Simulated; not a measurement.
# Sc2Si2O7, PBE: a self-consistent calculation at fixed positions

Program: an electronic-structure code (development build), plane waves with its own PAW datasets. The cell is strained, with displaced atoms. It was generated, and needn't be a real material.

## Input

Lengths are in Å, energies in eV and positions fractional. Keys for the starting density, mixing and convergence are left out.

```yaml
crystal:
  lattice:
    - [3.302301, 4.293789, -0.071104]
    - [3.371893, -4.346996, -0.051935]
    - [1.182062, 0.00158, -4.684987]
  atoms:
    - { symbol: Sc, position: [0.299769, 0.697738, 0.50741] }
    - { symbol: Sc, position: [0.699217, 0.30368, 0.484985] }
    - { symbol: Si, position: [0.218441, 0.20715, 0.075109] }
    - { symbol: Si, position: [0.782588, 0.776407, 0.927177] }
    - { symbol: O, position: [0.998914, 0.996628, 0.004541] }
    - { symbol: O, position: [0.403687, 0.407512, 0.765654] }
    - { symbol: O, position: [0.588483, 0.602725, 0.241935] }
    - { symbol: O, position: [0.392285, 0.097022, 0.260345] }
    - { symbol: O, position: [0.90454, 0.60956, 0.724249] }
    - { symbol: O, position: [0.59616, 0.903738, 0.739977] }
    - { symbol: O, position: [0.111069, 0.413521, 0.2852] }
kpoints:
  mp_grid: { grid: [4, 4, 4], shift: [0.0, 0.5, 0.5] }
magnetization:
  spin_polarized: false
scf:
  occupations: { method: fermi_dirac }
  lower_state_search: "off"
hamiltonian:
  pseudopotentials: { kind: paw }
  xc: pbe
basis:
  ecutwfc: 420
```

## Result

- Free energy: -9531.1631 eV per cell, -866.4694 eV per atom (its zero depends on the PAW datasets)
- Energy extrapolated to zero smearing: -9531.1631 eV per cell
- Valence electrons: 72
- k-points at the start of the run: 32
- Spin: not polarised

Electrons near each atom are the smooth valence density's integral over a sphere (radii in Å: Sc 1.40, Si 1.40, O 0.95). The spheres may overlap, only waves up to 11 Å⁻¹ are summed, and the values aren't ionic charges.

| Atom | Electrons |
|---|---|
| Sc 1 | 9.75 |
| Sc 2 | 9.57 |
| Si 3 | 7.02 |
| Si 4 | 6.99 |
| O 5 | 6.04 |
| O 6 | 5.81 |
| O 7 | 5.84 |
| O 8 | 5.88 |
| O 9 | 5.84 |
| O 10 | 5.79 |
| O 11 | 5.74 |

Long-wave Fourier components of the smooth valence density, as its integral over the cell times exp(-iG·r), in electrons:

| h k l | d, Å | Re | Im |
|---|---|---|---|
| 0 1 0 | 5.206 | -8.18 | 1.15 |
| 1 0 0 | 5.123 | -8.31 | -1.00 |
| 0 0 1 | 4.662 | -9.24 | -0.51 |
| 1 -1 0 | 4.320 | 0.59 | 0.03 |
| 0 1 1 | 3.902 | 2.89 | 0.16 |
| 1 0 1 | 3.881 | 1.59 | 0.46 |
| 1 1 0 | 3.220 | 0.33 | 0.84 |
| 1 -1 1 | 3.176 | 17.9 | -0.39 |
| 1 -1 -1 | 3.161 | 18.6 | -0.26 |
| 0 1 -1 | 3.160 | 16.8 | -0.08 |
| 1 0 -1 | 3.134 | 13.5 | -0.05 |
| 1 1 1 | 3.050 | -15.9 | -0.40 |
| 1 -2 0 | 2.646 | 7.02 | -0.78 |
| 2 -1 0 | 2.613 | 6.62 | -0.76 |

This state isn't known to be the ground state.
